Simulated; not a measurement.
# O4Er2Rb2, PBE with spin-orbit coupling: a self-consistent calculation at fixed positions

Program: an electronic-structure code (development build), plane waves with its own PAW datasets. The cell matches entry 1528050 of the Crystallography Open Database, at 1.012 times its volume per atom.

## Input

Lengths are in Å, energies in eV and positions fractional. Keys for the starting density, mixing and convergence are left out.

```yaml
crystal:
  lattice:
    - [1.73173, 2.999447, 0.0]
    - [5.19519, -2.999447, 0.0]
    - [-1.73173, 0.999816, 6.491899]
  atoms:
    - { symbol: O, position: [0.0, 0.223, 0.669] }
    - { symbol: O, position: [0.5, 0.723, 0.669] }
    - { symbol: O, position: [0.0, 0.777, 0.331] }
    - { symbol: O, position: [0.5, 0.277, 0.331] }
    - { symbol: Er, position: [0.0, 0.5, 0.5], spin: 3, spin_axis: [0.5, 0.86603, 0.0] }
    - { symbol: Er, position: [0.5, 0.0, 0.5], spin: 3, spin_axis: [0.5, 0.86603, 0.0] }
    - { symbol: Rb, position: [0.0, 0.0, 0.0] }
    - { symbol: Rb, position: [0.5, 0.5, 0.0] }
kpoints:
  mp_grid: { grid: [5, 3, 3], shift: [0.0, 0.0, 0.5] }
magnetization:
  noncollinear: true
  spin_orbit: true
scf:
  occupations: { method: fermi_dirac }
hamiltonian:
  pseudopotentials: { kind: paw_fr }
  xc: pbe
basis:
  ecutwfc: 420
```

## Result

- Free energy: -33018.5673 eV per cell, -4127.3209 eV per atom (its zero depends on the PAW datasets)
- Energy extrapolated to zero smearing: -33018.5519 eV per cell
- Valence electrons: 86
- k-points at the start of the run: 23
- Spin: spinor wavefunctions
- Total spin moment of the cell: about (2.7, 4.6, 0.0) μB

Electrons near each atom are the smooth valence density's integral over a sphere (radii in Å: O 0.95, Er 1.40, Rb 1.40). The spheres may overlap, only waves up to 11 Å⁻¹ are summed, and the values aren't ionic charges. The spin moments are the program's own, under a smooth weight round each atom that overlaps its neighbours', so an atom can show some of a neighbour's spin and they needn't add up to the total.

| Atom | Electrons | Spin moment (x, y, z), μB |
|---|---|---|
| O 1 | 5.68 | 0.05, 0.08, 0.00 |
| O 2 | 5.68 | 0.05, 0.08, 0.00 |
| O 3 | 5.68 | 0.05, 0.08, 0.00 |
| O 4 | 5.68 | 0.05, 0.08, 0.00 |
| Er 5 | 20.07 | 1.25, 2.17, 0.00 |
| Er 6 | 20.07 | 1.25, 2.17, 0.00 |
| Rb 7 | 7.52 | 0.00, 0.00, 0.00 |
| Rb 8 | 7.52 | 0.00, 0.00, 0.00 |

Long-wave Fourier components of the smooth valence density, as its integral over the cell times exp(-iG·r), in electrons:

| h k l | d, Å | Re | Im |
|---|---|---|---|
| 0 0 1 | 6.492 | -35.9 | 0.00 |
| 0 0 2 | 3.246 | 29.2 | 0.00 |
| 1 -1 0 | 2.965 | -17.3 | 0.00 |
| 0 2 -1 | 2.965 | -17.3 | 0.00 |
| 1 1 0 | 2.965 | -17.3 | 0.00 |
| 1 -1 1 | 2.866 | 19.1 | 0.00 |
| 0 2 0 | 2.866 | 19.1 | 0.00 |
| 1 1 -1 | 2.866 | 19.1 | 0.00 |
| 1 -1 -1 | 2.554 | 45.0 | 0.00 |
| 0 2 -2 | 2.554 | 45.0 | 0.00 |
| 1 1 1 | 2.554 | 45.0 | 0.00 |
| 1 -1 2 | 2.377 | -7.34 | 0.00 |
| 0 2 1 | 2.377 | -7.34 | 0.00 |
| 1 1 -2 | 2.377 | -7.34 | 0.00 |

A later search on this cell and these settings reached a state 1.4 meV per atom lower, so the state above isn't the ground state. An open f shell has many self-consistent states, and a run often ends in a higher one.
